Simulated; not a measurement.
# BaTiO3, PBE with spin-orbit coupling: a self-consistent calculation at fixed positions

Program: an electronic-structure code (development build), plane waves with its own PAW datasets. The cell is a known structure type with other elements put in, at an estimated volume. It was generated, and needn't be a real material.

## Input

Lengths are in Å, energies in eV and positions fractional. Keys for the starting density, mixing and convergence are left out.

```yaml
crystal:
  lattice:
    - [4.14383069, 0.0, 0.0]
    - [0.0, 4.14383069, 0.0]
    - [0.0, 0.0, 4.14383069]
  atoms:
    - { symbol: Ba, position: [0.0, 0.0, 0.0] }
    - { symbol: Ti, position: [0.5, 0.5, 0.5], spin: 1, spin_axis: [0.0, 0.0, 1.0] }
    - { symbol: O, position: [0.0, 0.5, 0.5] }
    - { symbol: O, position: [0.5, 0.0, 0.5] }
    - { symbol: O, position: [0.5, 0.5, 0.0] }
kpoints:
  mp_grid: { grid: [4, 4, 4], shift: [0.5, 0.5, 0.5] }
magnetization:
  noncollinear: true
  spin_orbit: true
scf:
  occupations: { method: fermi_dirac }
hamiltonian:
  pseudopotentials: { kind: paw_fr }
  xc: pbe
basis:
  ecutwfc: 420
```

## Result

- Free energy: -10164.1584 eV per cell, -2032.8317 eV per atom (its zero depends on the PAW datasets)
- Energy extrapolated to zero smearing: -10164.1584 eV per cell
- Valence electrons: 40
- k-points at the start of the run: 6
- Spin: spinor wavefunctions, with every site's spin moment under 0.01 μB

Electrons near each atom are the smooth valence density's integral over a sphere (radii in Å: Ba 1.40, Ti 1.40, O 0.95). The spheres may overlap, only waves up to 11 Å⁻¹ are summed, and the values aren't ionic charges.

| Atom | Electrons |
|---|---|
| Ba 1 | 7.37 |
| Ti 2 | 11.20 |
| O 3 | 5.63 |
| O 4 | 5.63 |
| O 5 | 5.63 |

Long-wave Fourier components of the smooth valence density, as its integral over the cell times exp(-iG·r), in electrons:

| h k l | d, Å | Re | Im |
|---|---|---|---|
| 0 0 1 | 4.144 | -8.54 | 0.00 |
| 0 1 0 | 4.144 | -8.54 | 0.00 |
| 1 0 0 | 4.144 | -8.54 | 0.00 |
| 0 1 1 | 2.930 | 5.82 | 0.00 |
| 0 1 -1 | 2.930 | 5.82 | 0.00 |
| 1 0 1 | 2.930 | 5.82 | 0.00 |
| 1 0 -1 | 2.930 | 5.82 | 0.00 |
| 1 1 0 | 2.930 | 5.82 | 0.00 |
| 1 -1 0 | 2.930 | 5.82 | 0.00 |
| 1 1 1 | 2.392 | 7.42 | 0.00 |
| 1 1 -1 | 2.392 | 7.42 | 0.00 |
| 1 -1 1 | 2.392 | 7.42 | 0.00 |
| 1 -1 -1 | 2.392 | 7.42 | 0.00 |
| 0 0 2 | 2.072 | 15.6 | 0.00 |

This state isn't known to be the ground state.
